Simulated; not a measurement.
# U2, PBE +U: a self-consistent calculation at fixed positions

Program: an electronic-structure code (development build), plane waves with its own PAW datasets. The cell matches entry 9008584 of the Crystallography Open Database, at 1.037 times its volume per atom.

## Input

Lengths are in Å, energies in eV and positions fractional. Keys for the starting density, mixing and convergence are left out.

```yaml
crystal:
  lattice:
    - [1.44450509, 2.97049768, 0.0]
    - [1.44450509, -2.97049768, 0.0]
    - [0.0, 0.0, -5.01578328]
  atoms:
    - { symbol: U, position: [0.1025, 0.8975, 0.75], spin: 2.0 }
    - { symbol: U, position: [0.8975, 0.1025, 0.25], spin: 2.0 }
kpoints:
  mp_grid: { grid: [7, 7, 4], shift: [0.0, 0.0, 0.5] }
magnetization:
  spin_polarized: true
scf:
  occupations: { method: cold, width: 0.0198 }
hamiltonian:
  pseudopotentials: { kind: paw }
  xc: pbe
  hubbard:
    projectors: all-electron-ortho-atomic
    sites: [{ species: U, l: f, u_eff: 6.31 }]
basis:
  ecutwfc: 420
```

## Result

- Free energy: -28172.2088 eV per cell, -14086.1044 eV per atom (its zero depends on the PAW datasets)
- Energy extrapolated to zero smearing: -28172.2088 eV per cell
- Valence electrons: 28
- k-points at the start of the run: 98 (the crystal's symmetry wasn't imposed)
- Spin: collinear
- Total spin moment of the cell: about 0.1 μB

Electrons near each atom are the smooth valence density's integral over a sphere (radii in Å: U 1.40). The spheres may overlap, only waves up to 11 Å⁻¹ are summed, and the values aren't ionic charges. The spin moments are the program's own, from other spheres that don't overlap.

| Atom | Electrons | Spin moment, μB |
|---|---|---|
| U 1 | 11.45 | 1.92 |
| U 2 | 11.45 | -1.86 |

Long-wave Fourier components of the smooth valence density, as the integral over the cell of the density times exp(-iG·r), in electrons:

| h k l | d, Å | Re | Im |
|---|---|---|---|
| 1 -1 0 | 2.970 | 3.04 | -0.01 |
| 0 1 0 | 2.598 | 6.54 | 0.00 |
| 1 0 0 | 2.598 | 6.54 | 0.00 |
| 1 -1 1 | 2.556 | 7.51 | 0.00 |
| 1 -1 -1 | 2.556 | -7.51 | 0.00 |
| 0 0 2 | 2.508 | -7.42 | 0.00 |
| 0 1 1 | 2.307 | -3.59 | 0.00 |
| 0 1 -1 | 2.307 | 3.59 | 0.00 |
| 1 0 1 | 2.307 | 3.59 | 0.00 |
| 1 0 -1 | 2.307 | -3.59 | 0.00 |
| 1 -1 2 | 1.916 | -0.85 | 0.00 |
| 1 -1 -2 | 1.916 | -0.85 | 0.00 |
| 0 1 2 | 1.804 | -1.82 | 0.00 |
| 0 1 -2 | 1.804 | -1.82 | 0.00 |

This state isn't known to be the ground state. An open f shell has many self-consistent states, and a run often ends in a higher one.
